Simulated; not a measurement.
# Cu4Nd2, PBE: a self-consistent calculation at fixed positions

Program: an electronic-structure code (development build), plane waves with its own PAW datasets. The cell is disordered. It was generated, and needn't be a real material.

## Input

Lengths are in Å, energies in eV and positions fractional. Keys for the starting density, mixing and convergence are left out.

```yaml
crystal:
  lattice:
    - [5.415051, 0.976129, 0.523971]
    - [0.579749, 5.747081, -0.967178]
    - [-0.482095, -0.700721, 4.04022]
  atoms:
    - { symbol: Cu, position: [0.662364, 0.785485, 0.604628] }
    - { symbol: Cu, position: [0.168726, 0.464106, 0.20319] }
    - { symbol: Cu, position: [0.033207, 0.782715, 0.937171] }
    - { symbol: Cu, position: [0.428664, 0.511113, 0.694564] }
    - { symbol: Nd, position: [0.20039, 0.102984, 0.538373] }
    - { symbol: Nd, position: [0.738294, 0.273606, 0.095156] }
kpoints:
  mp_grid: { grid: [4, 4, 5], shift: [0.0, 0.0, 0.5] }
magnetization:
  spin_polarized: false
scf:
  occupations: { method: fermi_dirac }
  lower_state_search: "off"
hamiltonian:
  pseudopotentials: { kind: paw }
  xc: pbe
basis:
  ecutwfc: 420
```

## Result

- Free energy: -41158.2262 eV per cell, -6859.7044 eV per atom (its zero depends on the PAW datasets)
- Energy extrapolated to zero smearing: -41157.6462 eV per cell
- Valence electrons: 104
- k-points at the start of the run: 42
- Spin: not polarised

Electrons near each atom are the smooth valence density's integral over a sphere (radii in Å: Cu 1.40, Nd 1.40). The spheres may overlap, only waves up to 11 Å⁻¹ are summed, and the values aren't ionic charges.

| Atom | Electrons |
|---|---|
| Cu 1 | 18.44 |
| Cu 2 | 18.64 |
| Cu 3 | 18.57 |
| Cu 4 | 18.67 |
| Nd 5 | 11.61 |
| Nd 6 | 11.65 |

Long-wave Fourier components of the smooth valence density, as its integral over the cell times exp(-iG·r), in electrons:

| h k l | d, Å | Re | Im |
|---|---|---|---|
| 1 0 0 | 5.341 | 3.23 | -11.0 |
| 0 1 0 | 5.330 | -19.9 | 14.2 |
| 1 1 0 | 4.364 | 1.52 | 18.7 |
| 0 0 1 | 3.880 | 0.09 | 13.0 |
| 0 1 -1 | 3.809 | 17.1 | -6.89 |
| 1 -1 0 | 3.371 | 18.8 | 11.8 |
| 1 1 -1 | 3.334 | 13.2 | 12.5 |
| 1 0 1 | 3.198 | 16.6 | -20.3 |
| 1 0 -1 | 3.084 | 31.2 | 15.3 |
| 1 -1 1 | 2.911 | -17.6 | 9.22 |
| 0 1 1 | 2.729 | -23.9 | 3.77 |
| 2 1 0 | 2.673 | 8.06 | 11.0 |
| 2 0 0 | 2.671 | -2.23 | -22.9 |
| 1 2 0 | 2.669 | -17.3 | -26.2 |

This state isn't known to be the ground state.
